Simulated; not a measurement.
# O8Zn4Sr4, PBE: a self-consistent calculation at fixed positions

Program: an electronic-structure code (development build), plane waves with its own PAW datasets. The cell is disordered. It was generated, and needn't be a real material.

## Input

Lengths are in Å, energies in eV and positions fractional. Keys for the starting density, mixing and convergence are left out.

```yaml
crystal:
  lattice:
    - [5.909852, 0.168669, 0.527375]
    - [0.372903, 6.040883, 0.186265]
    - [0.640286, 0.213019, 6.631133]
  atoms:
    - { symbol: O, position: [0.141377, 0.735618, 0.388817] }
    - { symbol: O, position: [0.747789, 0.171217, 0.932042] }
    - { symbol: O, position: [0.246325, 0.018073, 0.41873] }
    - { symbol: O, position: [0.597047, 0.846314, 0.13472] }
    - { symbol: Zn, position: [0.249382, 0.024417, 0.107708] }
    - { symbol: Zn, position: [0.313445, 0.516832, 0.725531] }
    - { symbol: Zn, position: [0.588768, 0.655087, 0.893473] }
    - { symbol: Zn, position: [0.47746, 0.742783, 0.432635] }
    - { symbol: O, position: [0.89091, 0.452337, 0.838986] }
    - { symbol: O, position: [0.855079, 0.677375, 0.11993] }
    - { symbol: O, position: [0.081847, 0.270156, 0.944656] }
    - { symbol: O, position: [0.856624, 0.86698, 0.372688] }
    - { symbol: Sr, position: [0.516637, 0.339853, 0.237645] }
    - { symbol: Sr, position: [0.969457, 0.361814, 0.467257] }
    - { symbol: Sr, position: [0.489251, 0.082772, 0.695549] }
    - { symbol: Sr, position: [0.995143, 0.876251, 0.740681] }
kpoints:
  mp_grid: { grid: [3, 3, 3], shift: [0.5, 0.5, 0.5] }
magnetization:
  spin_polarized: false
scf:
  occupations: { method: fermi_dirac }
  lower_state_search: "off"
hamiltonian:
  pseudopotentials: { kind: paw }
  xc: pbe
basis:
  ecutwfc: 420
```

## Result

- Free energy: -31977.0156 eV per cell, -1998.5635 eV per atom (its zero depends on the PAW datasets)
- Energy extrapolated to zero smearing: -31976.8848 eV per cell
- Valence electrons: 136
- k-points at the start of the run: 14
- Spin: not polarised

Electrons near each atom are the smooth valence density's integral over a sphere (radii in Å: O 0.95, Zn 1.40, Sr 1.40). The spheres may overlap, only waves up to 11 Å⁻¹ are summed, and the values aren't ionic charges.

| Atom | Electrons |
|---|---|
| O 1 | 5.51 |
| O 2 | 5.49 |
| O 3 | 5.65 |
| O 4 | 5.50 |
| Zn 5 | 11.31 |
| Zn 6 | 11.36 |
| Zn 7 | 11.51 |
| Zn 8 | 11.62 |
| O 9 | 5.50 |
| O 10 | 5.37 |
| O 11 | 5.44 |
| O 12 | 5.38 |
| Sr 13 | 8.13 |
| Sr 14 | 8.12 |
| Sr 15 | 8.25 |
| Sr 16 | 8.20 |

Long-wave Fourier components of the smooth valence density, as the integral over the cell of the density times exp(-iG·r), in electrons:

| h k l | d, Å | Re | Im |
|---|---|---|---|
| 0 0 1 | 6.541 | 3.12 | 2.89 |
| 0 1 0 | 6.021 | 2.74 | 14.8 |
| 1 0 0 | 5.814 | -8.77 | -6.04 |
| 1 0 1 | 4.795 | -2.38 | 14.5 |
| 0 1 1 | 4.551 | 5.80 | -22.1 |
| 1 1 0 | 4.364 | -3.95 | -16.6 |
| 0 1 -1 | 4.319 | -6.55 | 5.02 |
| 1 -1 0 | 4.022 | 5.99 | 1.96 |
| 1 0 -1 | 4.003 | 0.28 | 10.2 |
| 1 1 1 | 3.960 | -15.7 | -4.22 |
| 1 -1 1 | 3.572 | -4.96 | -7.11 |
| 1 1 -1 | 3.371 | 0.91 | -13.5 |
| 1 -1 -1 | 3.297 | 23.2 | -2.71 |
| 0 0 2 | 3.271 | -0.19 | 16.0 |

This state isn't known to be the ground state.
